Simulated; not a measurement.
# Dy2KNi2, LDA: a self-consistent calculation at fixed positions

Program: an electronic-structure code (development build), plane waves with its own PAW datasets. The cell is a known structure type with other elements put in, at an estimated volume. It was generated, and needn't be a real material.

## Input

Lengths are in Å, energies in eV and positions fractional. Keys for the starting density, mixing and convergence are left out.

```yaml
crystal:
  lattice:
    - [0.0, 3.905869, 0.0]
    - [3.905869, 0.0, 0.0]
    - [1.952934, 1.952934, -6.608862]
  atoms:
    - { symbol: Dy, position: [0.36, 0.36, 0.28] }
    - { symbol: Dy, position: [0.64, 0.64, 0.72] }
    - { symbol: K, position: [0.0, 0.0, 0.0] }
    - { symbol: Ni, position: [0.75, 0.25, 0.5] }
    - { symbol: Ni, position: [0.25, 0.75, 0.5] }
kpoints:
  mp_grid: { grid: [5, 5, 3], shift: [0.5, 0.5, 0.0] }
magnetization:
  spin_polarized: false
scf:
  occupations: { method: fermi_dirac, width: 0.058 }
  lower_state_search: "off"
hamiltonian:
  pseudopotentials: { kind: paw }
  xc: lda
basis:
  ecutwfc: 420
```

## Result

- Free energy: -33814.9825 eV per cell, -6762.9965 eV per atom (its zero depends on the PAW datasets)
- Energy extrapolated to zero smearing: -33814.6318 eV per cell
- Valence electrons: 85
- k-points at the start of the run: 24
- Spin: not polarised

Electrons near each atom are the smooth valence density's integral over a sphere (radii in Å: Dy 1.40, K 1.40, Ni 1.38). The spheres may overlap, only waves up to 11 Å⁻¹ are summed, and the values aren't ionic charges.

| Atom | Electrons |
|---|---|
| Dy 1 | 18.38 |
| Dy 2 | 18.38 |
| K 3 | 8.01 |
| Ni 4 | 18.02 |
| Ni 5 | 18.02 |

Long-wave Fourier components of the smooth valence density, as its integral over the cell times exp(-iG·r), in electrons:

| h k l | d, Å | Re | Im |
|---|---|---|---|
| 0 0 1 | 6.609 | -32.9 | 0.00 |
| 0 1 0 | 3.746 | -12.6 | 0.00 |
| 0 1 1 | 3.746 | -12.6 | 0.00 |
| 1 0 0 | 3.746 | -12.6 | 0.00 |
| 1 0 1 | 3.746 | -12.6 | 0.00 |
| 0 0 2 | 3.304 | 8.74 | 0.00 |
| 0 1 2 | 2.923 | 26.7 | 0.00 |
| 0 1 -1 | 2.923 | 26.7 | 0.00 |
| 1 0 2 | 2.923 | 26.7 | 0.00 |
| 1 0 -1 | 2.923 | 26.7 | 0.00 |
| 1 1 1 | 2.762 | 2.44 | 0.00 |
| 1 -1 0 | 2.762 | 2.44 | 0.00 |
| 1 -1 1 | 2.548 | 24.9 | 0.00 |
| 1 -1 -1 | 2.548 | 24.9 | 0.00 |

This state isn't known to be the ground state.
